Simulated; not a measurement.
# F6CdTi, PBE: a self-consistent calculation at fixed positions

Program: an electronic-structure code (development build), plane waves with its own PAW datasets. The cell matches entry 1527894 of the Crystallography Open Database, at 0.986 times its volume per atom.

## Input

Lengths are in Å, energies in eV and positions fractional. Keys for the starting density, mixing and convergence are left out.

```yaml
crystal:
  lattice:
    - [5.334968, 0.0, 0.0]
    - [-2.667484, 4.620222, 0.0]
    - [-2.667484, 1.540074, 4.70791]
  atoms:
    - { symbol: F, position: [0.385, 0.96, 0.21] }
    - { symbol: F, position: [0.04, 0.215, 0.21] }
    - { symbol: F, position: [0.785, 0.615, 0.21] }
    - { symbol: F, position: [0.615, 0.04, 0.79] }
    - { symbol: F, position: [0.96, 0.785, 0.79] }
    - { symbol: F, position: [0.215, 0.385, 0.79] }
    - { symbol: Cd, position: [0.0, 0.0, 0.0] }
    - { symbol: Ti, position: [0.5, 0.5, 0.5] }
kpoints:
  mp_grid: { grid: [4, 4, 4], shift: [0.0, 0.0, 0.0] }
magnetization:
  spin_polarized: false
scf:
  occupations: { method: fermi_dirac }
  lower_state_search: "off"
hamiltonian:
  pseudopotentials: { kind: paw }
  xc: pbe
basis:
  ecutwfc: 420
```

## Result

- Free energy: -15599.6984 eV per cell, -1949.9623 eV per atom (its zero depends on the PAW datasets)
- Energy extrapolated to zero smearing: -15599.6075 eV per cell
- Valence electrons: 74
- k-points at the start of the run: 14
- Spin: not polarised

Electrons near each atom are the smooth valence density's integral over a sphere (radii in Å: F 0.96, Cd 1.40, Ti 1.40). The spheres may overlap, only waves up to 11 Å⁻¹ are summed, and the values aren't ionic charges.

| Atom | Electrons |
|---|---|
| F 1 | 6.70 |
| F 2 | 6.70 |
| F 3 | 6.70 |
| F 4 | 6.70 |
| F 5 | 6.70 |
| F 6 | 6.70 |
| Cd 7 | 20.40 |
| Ti 8 | 9.98 |

Long-wave Fourier components of the smooth valence density, as its integral over the cell times exp(-iG·r), in electrons:

| h k l | d, Å | Re | Im |
|---|---|---|---|
| 0 0 1 | 4.708 | 17.0 | 0.00 |
| 0 1 0 | 4.391 | 12.9 | 0.00 |
| 1 0 0 | 4.391 | 12.9 | 0.00 |
| 1 -1 -1 | 4.391 | 12.9 | 0.00 |
| 1 0 -1 | 3.866 | 24.0 | 0.00 |
| 1 -1 0 | 3.866 | 24.0 | 0.00 |
| 0 1 1 | 3.866 | 24.0 | 0.00 |
| 0 1 -1 | 2.805 | 21.3 | 0.00 |
| 1 0 1 | 2.805 | 21.3 | 0.00 |
| 1 -1 -2 | 2.805 | 21.3 | 0.00 |
| 2 -1 -1 | 2.667 | 4.49 | 0.00 |
| 1 1 0 | 2.667 | 4.49 | 0.00 |
| 1 -2 -1 | 2.667 | 4.49 | 0.00 |
| 1 0 -2 | 2.410 | 1.43 | 0.00 |

This state isn't known to be the ground state.
